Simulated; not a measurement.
# W2Cr2O8, r2SCAN: a self-consistent calculation at fixed positions

Program: an electronic-structure code (development build), plane waves with its own PAW datasets. The cell is a known structure type with other elements put in, at an estimated volume. It was generated, and needn't be a real material.

## Input

Lengths are in Å, energies in eV and positions fractional. Keys for the starting density, mixing and convergence are left out.

```yaml
crystal:
  lattice:
    - [4.76327093, 0.0, 0.0]
    - [0.0, 5.7323607, 0.0]
    - [-0.00695519, 0.0, 4.97873498]
  atoms:
    - { symbol: W, position: [0.0, 0.1808, 0.25] }
    - { symbol: W, position: [0.0, 0.8192, 0.75] }
    - { symbol: Cr, position: [0.5, 0.3215, 0.75] }
    - { symbol: Cr, position: [0.5, 0.6785, 0.25] }
    - { symbol: O, position: [0.2167, 0.1017, 0.5833] }
    - { symbol: O, position: [0.7833, 0.1017, 0.9167] }
    - { symbol: O, position: [0.7833, 0.8983, 0.4167] }
    - { symbol: O, position: [0.2167, 0.8983, 0.0833] }
    - { symbol: O, position: [0.2583, 0.39, 0.09] }
    - { symbol: O, position: [0.7417, 0.39, 0.41] }
    - { symbol: O, position: [0.7417, 0.61, 0.91] }
    - { symbol: O, position: [0.2583, 0.61, 0.59] }
kpoints:
  mp_grid: { grid: [4, 3, 4], shift: [0.0, 0.5, 0.5] }
magnetization:
  spin_polarized: false
scf:
  occupations: { method: fermi_dirac }
  lower_state_search: "off"
hamiltonian:
  pseudopotentials: { kind: paw }
  xc: r2scan
basis:
  ecutwfc: 500
```

## Result

- Free energy: -32109.5595 eV per cell, -2675.7966 eV per atom (its zero depends on the PAW datasets)
- Energy extrapolated to zero smearing: -32109.3102 eV per cell
- Valence electrons: 104
- k-points at the start of the run: 16
- Spin: not polarised

Electrons near each atom are the smooth valence density's integral over a sphere (radii in Å: W 1.40, Cr 1.40, O 0.95). The spheres may overlap, only waves up to 11 Å⁻¹ are summed, and the values aren't ionic charges.

| Atom | Electrons |
|---|---|
| W 1 | 12.95 |
| W 2 | 12.95 |
| Cr 3 | 13.40 |
| Cr 4 | 13.40 |
| O 5 | 5.77 |
| O 6 | 5.77 |
| O 7 | 5.77 |
| O 8 | 5.77 |
| O 9 | 5.74 |
| O 10 | 5.74 |
| O 11 | 5.74 |
| O 12 | 5.74 |

Long-wave Fourier components of the smooth valence density, as its integral over the cell times exp(-iG·r), in electrons:

| h k l | d, Å | Re | Im |
|---|---|---|---|
| 0 1 0 | 5.732 | -0.42 | 0.00 |
| 1 0 0 | 4.763 | 0.78 | 0.00 |
| 0 1 1 | 3.759 | 2.13 | 0.00 |
| 0 1 -1 | 3.759 | -2.13 | 0.00 |
| 1 1 0 | 3.663 | 20.2 | 0.00 |
| 1 -1 0 | 3.663 | 20.2 | 0.00 |
| 1 1 -1 | 2.952 | 27.1 | 0.00 |
| 1 -1 -1 | 2.952 | -27.1 | 0.00 |
| 1 1 1 | 2.949 | -28.3 | 0.00 |
| 1 -1 1 | 2.949 | 28.3 | 0.00 |
| 0 2 0 | 2.866 | -11.8 | 0.00 |
| 0 0 2 | 2.489 | -13.2 | 0.00 |
| 0 2 1 | 2.484 | -5.78 | 0.00 |
| 0 2 -1 | 2.484 | 5.78 | 0.00 |

This state isn't known to be the ground state.
